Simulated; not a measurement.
# CaAuCl, r2SCAN: a self-consistent calculation at fixed positions

Program: an electronic-structure code (development build), plane waves with its own PAW datasets. The cell is a known structure type with other elements put in, then strained and with its atoms displaced. It was generated, and needn't be a real material.

## Input

Lengths are in Å, energies in eV and positions fractional. Keys for the starting density, mixing and convergence are left out.

```yaml
crystal:
  lattice:
    - [0.019379, 3.569137, 3.619169]
    - [3.28847, 0.1178, 3.520748]
    - [3.267702, 3.449948, 0.138568]
  atoms:
    - { symbol: Ca, position: [0.015799, 0.0066, 0.995765] }
    - { symbol: Au, position: [0.247513, 0.259569, 0.255973] }
    - { symbol: Cl, position: [0.475716, 0.474718, 0.548307] }
kpoints:
  mp_grid: { grid: [5, 5, 5], shift: [0.5, 0.0, 0.5] }
magnetization:
  spin_polarized: false
scf:
  occupations: { method: fermi_dirac }
  lower_state_search: "off"
hamiltonian:
  pseudopotentials: { kind: paw }
  xc: r2scan
basis:
  ecutwfc: 500
```

## Result

- Free energy: -16071.6256 eV per cell, -5357.2085 eV per atom (its zero depends on the PAW datasets)
- Energy extrapolated to zero smearing: -16071.6255 eV per cell
- Valence electrons: 36
- k-points at the start of the run: 63
- Spin: not polarised

Electrons near each atom are the smooth valence density's integral over a sphere (radii in Å: Ca 1.40, Au 1.40, Cl 1.28). The spheres may overlap, only waves up to 11 Å⁻¹ are summed, and the values aren't ionic charges.

| Atom | Electrons |
|---|---|
| Ca 1 | 8.37 |
| Au 2 | 17.95 |
| Cl 3 | 6.21 |

Long-wave Fourier components of the smooth valence density, as its integral over the cell times exp(-iG·r), in electrons:

| h k l | d, Å | Re | Im |
|---|---|---|---|
| 1 1 1 | 4.028 | 3.16 | 13.7 |
| 1 0 0 | 3.997 | 2.29 | -15.9 |
| 0 1 0 | 3.857 | 1.18 | -15.2 |
| 0 0 1 | 3.825 | 1.57 | -12.5 |
| 1 1 0 | 3.494 | -3.05 | 0.97 |
| 1 0 1 | 3.445 | -2.84 | -0.76 |
| 0 1 1 | 3.268 | -2.71 | 0.66 |
| 2 1 1 | 2.541 | 17.3 | -1.27 |
| 1 2 1 | 2.401 | 15.9 | -1.65 |
| 0 1 -1 | 2.374 | 15.6 | 0.51 |
| 1 0 -1 | 2.373 | 15.6 | 0.94 |
| 1 -1 0 | 2.372 | 15.8 | 0.43 |
| 1 1 2 | 2.370 | 15.6 | -2.16 |
| 2 2 1 | 2.138 | 1.22 | -9.30 |

This state isn't known to be the ground state.
